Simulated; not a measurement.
# B8Mo2Th2, r2SCAN: a self-consistent calculation at fixed positions

Program: an electronic-structure code (development build), plane waves with its own PAW datasets. The cell is strained, with displaced atoms. It was generated, and needn't be a real material.

## Input

Lengths are in Å, energies in eV and positions fractional. Keys for the starting density, mixing and convergence are left out.

```yaml
crystal:
  lattice:
    - [3.782986, 4.837338, 0.042042]
    - [3.918841, -4.942571, 0.050569]
    - [-0.046683, 0.003329, -3.889734]
  atoms:
    - { symbol: B, position: [0.39011, 0.395988, 0.496383] }
    - { symbol: B, position: [0.620048, 0.625245, 0.511212] }
    - { symbol: Mo, position: [0.179529, 0.166913, 0.991725] }
    - { symbol: Mo, position: [0.832379, 0.818922, 0.990263] }
    - { symbol: B, position: [0.095512, 0.905392, 0.503616] }
    - { symbol: B, position: [0.914427, 0.10094, 0.480339] }
    - { symbol: B, position: [0.382129, 0.07406, 0.479606] }
    - { symbol: B, position: [0.607219, 0.913264, 0.515821] }
    - { symbol: B, position: [0.081144, 0.395617, 0.499773] }
    - { symbol: B, position: [0.920359, 0.61193, 0.48001] }
    - { symbol: Th, position: [0.307028, 0.702382, 0.016295] }
    - { symbol: Th, position: [0.703502, 0.304603, 0.991182] }
kpoints:
  mp_grid: { grid: [3, 3, 5], shift: [0.0, 0.0, 0.5] }
magnetization:
  spin_polarized: false
scf:
  occupations: { method: fermi_dirac }
  lower_state_search: "off"
hamiltonian:
  pseudopotentials: { kind: paw }
  xc: r2scan
basis:
  ecutwfc: 500
```

## Result

- Free energy: -37682.4513 eV per cell, -3140.2043 eV per atom (its zero depends on the PAW datasets)
- Energy extrapolated to zero smearing: -37682.3617 eV per cell
- Valence electrons: 76
- k-points at the start of the run: 23
- Spin: not polarised

Electrons near each atom are the smooth valence density's integral over a sphere (radii in Å: B 1.15, Mo 1.40, Th 1.40). The spheres may overlap, only waves up to 11 Å⁻¹ are summed, and the values aren't ionic charges.

| Atom | Electrons |
|---|---|
| B 1 | 2.99 |
| B 2 | 3.13 |
| Mo 3 | 12.75 |
| Mo 4 | 12.78 |
| B 5 | 3.10 |
| B 6 | 2.99 |
| B 7 | 2.96 |
| B 8 | 2.95 |
| B 9 | 2.95 |
| B 10 | 3.01 |
| Th 11 | 8.65 |
| Th 12 | 8.61 |

Long-wave Fourier components of the smooth valence density, as its integral over the cell times exp(-iG·r), in electrons:

| h k l | d, Å | Re | Im |
|---|---|---|---|
| 0 1 0 | 6.131 | 6.18 | 1.07 |
| 1 0 0 | 5.969 | 6.37 | -0.39 |
| 1 -1 0 | 4.889 | 12.7 | -1.56 |
| 0 0 1 | 3.889 | 15.9 | 0.41 |
| 1 1 0 | 3.849 | -2.61 | -1.16 |
| 0 1 -1 | 3.314 | 4.08 | -0.32 |
| 1 0 -1 | 3.285 | 5.13 | -0.26 |
| 0 1 1 | 3.255 | 4.70 | 0.52 |
| 1 0 1 | 3.232 | 3.39 | 0.11 |
| 0 2 0 | 3.065 | -11.8 | -0.55 |
| 1 -1 1 | 3.045 | 7.67 | -0.16 |
| 1 -1 -1 | 3.042 | 7.32 | -2.46 |
| 1 -2 0 | 3.031 | 10.2 | -1.12 |
| 2 0 0 | 2.985 | -11.2 | 0.99 |

This state isn't known to be the ground state.
